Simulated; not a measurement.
# Sr2F2K2S4, r2SCAN: a self-consistent calculation at fixed positions

Program: an electronic-structure code (development build), plane waves with its own PAW datasets. The cell is a known structure type with other elements put in, then strained and with its atoms displaced. It was generated, and needn't be a real material.

## Input

Lengths are in Å, energies in eV and positions fractional. Keys for the starting density, mixing and convergence are left out.

```yaml
crystal:
  lattice:
    - [4.183775, 0.005622, 0.137855]
    - [0.005622, 4.18985, 0.021614]
    - [0.46686, 0.073197, 14.017384]
  atoms:
    - { symbol: Sr, position: [0.251667, 0.25802, 0.097415] }
    - { symbol: Sr, position: [0.742035, 0.736094, 0.897551] }
    - { symbol: F, position: [0.758242, 0.26487, 0.99699] }
    - { symbol: F, position: [0.260869, 0.741325, 0.99485] }
    - { symbol: K, position: [0.242061, 0.227752, 0.63091] }
    - { symbol: K, position: [0.755201, 0.7494, 0.368894] }
    - { symbol: S, position: [0.254996, 0.267847, 0.383879] }
    - { symbol: S, position: [0.75524, 0.740363, 0.62159] }
    - { symbol: S, position: [0.247979, 0.258583, 0.804605] }
    - { symbol: S, position: [0.720659, 0.758719, 0.18778] }
kpoints:
  mp_grid: { grid: [4, 4, 2], shift: [0.0, 0.5, 0.5] }
magnetization:
  spin_polarized: false
scf:
  occupations: { method: fermi_dirac }
  lower_state_search: "off"
hamiltonian:
  pseudopotentials: { kind: paw }
  xc: r2scan
basis:
  ecutwfc: 500
```

## Result

- Free energy: -15447.0979 eV per cell, -1544.7098 eV per atom (its zero depends on the PAW datasets)
- Energy extrapolated to zero smearing: -15446.8151 eV per cell
- Valence electrons: 76
- k-points at the start of the run: 16
- Spin: not polarised

Electrons near each atom are the smooth valence density's integral over a sphere (radii in Å: Sr 1.40, F 0.96, K 1.40, S 1.32). The spheres may overlap, only waves up to 11 Å⁻¹ are summed, and the values aren't ionic charges.

| Atom | Electrons |
|---|---|
| Sr 1 | 7.98 |
| Sr 2 | 8.00 |
| F 3 | 6.74 |
| F 4 | 6.75 |
| K 5 | 8.02 |
| K 6 | 7.98 |
| S 7 | 5.02 |
| S 8 | 5.01 |
| S 9 | 5.17 |
| S 10 | 5.16 |

Long-wave Fourier components of the smooth valence density, as its integral over the cell times exp(-iG·r), in electrons:

| h k l | d, Å | Re | Im |
|---|---|---|---|
| 0 0 1 | 13.994 | 13.1 | 0.84 |
| 0 0 2 | 6.997 | 10.5 | 0.45 |
| 0 0 3 | 4.665 | 16.9 | -0.03 |
| 0 1 0 | 4.190 | -1.63 | 0.10 |
| 1 0 0 | 4.177 | -0.65 | -0.04 |
| 1 0 1 | 4.077 | 3.08 | 0.96 |
| 0 1 1 | 4.025 | 2.27 | 0.34 |
| 0 1 -1 | 4.002 | -5.64 | -0.10 |
| 1 0 -1 | 3.932 | -5.06 | -0.65 |
| 1 0 2 | 3.696 | -10.7 | -0.38 |
| 0 1 2 | 3.611 | -12.3 | -1.89 |
| 0 1 -2 | 3.578 | 9.75 | 1.14 |
| 0 0 4 | 3.498 | -14.1 | 1.14 |
| 1 0 -2 | 3.486 | 10.8 | -0.25 |

This state isn't known to be the ground state.
